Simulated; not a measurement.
# Ca6As6, r2SCAN: a self-consistent calculation at fixed positions

Program: an electronic-structure code (development build), plane waves with its own PAW datasets. The cell is a known structure type with other elements put in, then strained and with its atoms displaced. It was generated, and needn't be a real material.

## Input

Lengths are in Å, energies in eV and positions fractional. Keys for the starting density, mixing and convergence are left out.

```yaml
crystal:
  lattice:
    - [8.071753, 0.105429, -0.019703]
    - [-3.944572, 6.812565, -0.130166]
    - [-0.014846, -0.121824, 6.018763]
  atoms:
    - { symbol: Ca, position: [0.629194, 0.987506, 0.513355] }
    - { symbol: Ca, position: [0.359353, 0.35421, 0.495066] }
    - { symbol: Ca, position: [0.990548, 0.626546, 0.504486] }
    - { symbol: As, position: [0.001096, 0.007135, 0.26807] }
    - { symbol: As, position: [0.028131, 0.015398, 0.710268] }
    - { symbol: As, position: [0.35219, 0.673225, 0.243115] }
    - { symbol: As, position: [0.33696, 0.657451, 0.804908] }
    - { symbol: As, position: [0.638148, 0.318133, 0.218281] }
    - { symbol: As, position: [0.657944, 0.308605, 0.782325] }
    - { symbol: Ca, position: [0.31982, 0.013593, 0.012227] }
    - { symbol: Ca, position: [0.658223, 0.671267, 0.985991] }
    - { symbol: Ca, position: [0.981901, 0.300212, 0.006037] }
kpoints:
  mp_grid: { grid: [3, 3, 3], shift: [0.0, 0.5, 0.5] }
magnetization:
  spin_polarized: false
scf:
  occupations: { method: methfessel_paxton, width: 0.0797 }
  lower_state_search: "off"
hamiltonian:
  pseudopotentials: { kind: paw }
  xc: r2scan
basis:
  ecutwfc: 500
```

## Result

- Free energy: -40131.7281 eV per cell, -3344.3107 eV per atom (its zero depends on the PAW datasets)
- Energy extrapolated to zero smearing: -40131.7287 eV per cell
- Valence electrons: 150
- k-points at the start of the run: 14
- Spin: not polarised

Electrons near each atom are the smooth valence density's integral over a sphere (radii in Å: Ca 1.40, As 1.40). The spheres may overlap, only waves up to 11 Å⁻¹ are summed, and the values aren't ionic charges.

| Atom | Electrons |
|---|---|
| Ca 1 | 8.40 |
| Ca 2 | 8.42 |
| Ca 3 | 8.32 |
| As 4 | 14.06 |
| As 5 | 14.05 |
| As 6 | 14.12 |
| As 7 | 14.11 |
| As 8 | 14.14 |
| As 9 | 14.14 |
| Ca 10 | 8.46 |
| Ca 11 | 8.43 |
| Ca 12 | 8.41 |

Long-wave Fourier components of the smooth valence density, as the integral over the cell of the density times exp(-iG·r), in electrons:

| h k l | d, Å | Re | Im |
|---|---|---|---|
| 1 0 0 | 7.037 | -7.15 | -2.85 |
| 1 -1 0 | 6.877 | 1.36 | 1.04 |
| 0 1 0 | 6.859 | 2.06 | -5.00 |
| 0 0 1 | 6.015 | 5.73 | -0.69 |
| 1 0 -1 | 4.628 | -6.99 | -0.89 |
| 0 1 -1 | 4.616 | -6.04 | -0.85 |
| 1 -1 1 | 4.566 | -5.01 | -1.09 |
| 1 0 1 | 4.518 | -7.80 | 2.46 |
| 1 -1 -1 | 4.490 | -5.53 | 2.43 |
| 0 1 1 | 4.434 | -4.22 | -1.87 |
| 2 -1 0 | 4.035 | 48.1 | -4.87 |
| 1 1 0 | 4.024 | 50.2 | -2.45 |
| 1 -2 0 | 3.934 | 52.1 | -3.52 |
| 2 0 0 | 3.518 | 11.2 | -3.43 |

This state isn't known to be the ground state.
